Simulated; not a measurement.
# Se8Sr4Ge2, r2SCAN: a self-consistent calculation at fixed positions

Program: an electronic-structure code (development build), plane waves with its own PAW datasets. The cell matches entry 1536638 of the Crystallography Open Database, at 0.989 times its volume per atom.

## Input

Lengths are in Å, energies in eV and positions fractional. Keys for the starting density, mixing and convergence are left out.

```yaml
crystal:
  lattice:
    - [-10.245618, 0.0, 0.0]
    - [0.0, -5.251826, 3.69167]
    - [0.0, 5.251826, 3.69167]
  atoms:
    - { symbol: Se, position: [0.4381, 0.1397, 0.5761] }
    - { symbol: Se, position: [0.5619, 0.5761, 0.1397] }
    - { symbol: Se, position: [0.0619, 0.1397, 0.5761] }
    - { symbol: Se, position: [0.9381, 0.5761, 0.1397] }
    - { symbol: Sr, position: [0.75, 0.3625, 0.7417] }
    - { symbol: Sr, position: [0.25, 0.7417, 0.3625] }
    - { symbol: Se, position: [0.75, 0.8363, 0.6957] }
    - { symbol: Se, position: [0.25, 0.6957, 0.8363] }
    - { symbol: Ge, position: [0.75, 0.7632, 0.3122] }
    - { symbol: Ge, position: [0.25, 0.3122, 0.7632] }
    - { symbol: Se, position: [0.75, 0.1121, 0.2645] }
    - { symbol: Se, position: [0.25, 0.2645, 0.1121] }
    - { symbol: Sr, position: [0.0, 0.0, 0.0] }
    - { symbol: Sr, position: [0.5, 0.0, 0.0] }
kpoints:
  mp_grid: { grid: [2, 3, 3], shift: [0.0, 0.0, 0.0] }
magnetization:
  spin_polarized: false
scf:
  occupations: { method: fermi_dirac }
  lower_state_search: "off"
hamiltonian:
  pseudopotentials: { kind: paw }
  xc: r2scan
basis:
  ecutwfc: 500
```

## Result

- Free energy: -66672.3669 eV per cell, -4762.3119 eV per atom (its zero depends on the PAW datasets)
- Energy extrapolated to zero smearing: -66672.3669 eV per cell
- Valence electrons: 196
- k-points at the start of the run: 8
- Spin: not polarised

Electrons near each atom are the smooth valence density's integral over a sphere (radii in Å: Se 1.40, Sr 1.40, Ge 1.40). The spheres may overlap, only waves up to 11 Å⁻¹ are summed, and the values aren't ionic charges.

| Atom | Electrons |
|---|---|
| Se 1 | 15.10 |
| Se 2 | 15.10 |
| Se 3 | 15.10 |
| Se 4 | 15.10 |
| Sr 5 | 8.00 |
| Sr 6 | 8.00 |
| Se 7 | 15.15 |
| Se 8 | 15.15 |
| Ge 9 | 13.18 |
| Ge 10 | 13.18 |
| Se 11 | 15.21 |
| Se 12 | 15.21 |
| Sr 13 | 8.02 |
| Sr 14 | 8.02 |

Long-wave Fourier components of the smooth valence density, as its integral over the cell times exp(-iG·r), in electrons:

| h k l | d, Å | Re | Im |
|---|---|---|---|
| 0 0 1 | 6.040 | 11.6 | -3.97 |
| 0 1 0 | 6.040 | 11.6 | -3.97 |
| 0 1 -1 | 5.252 | -36.5 | 0.00 |
| 1 1 0 | 5.203 | -27.0 | 8.83 |
| 1 -1 0 | 5.203 | 27.0 | 8.83 |
| 1 0 1 | 5.203 | 27.0 | -8.83 |
| 1 0 -1 | 5.203 | -27.0 | -8.83 |
| 2 0 0 | 5.123 | -39.7 | 0.00 |
| 1 1 -1 | 4.674 | 4.35 | 0.00 |
| 1 -1 1 | 4.674 | -4.35 | 0.00 |
| 2 1 0 | 3.907 | 4.04 | -9.71 |
| 2 -1 0 | 3.907 | 4.04 | 9.71 |
| 2 0 1 | 3.907 | 4.04 | -9.71 |
| 2 0 -1 | 3.907 | 4.04 | 9.71 |

This state isn't known to be the ground state.
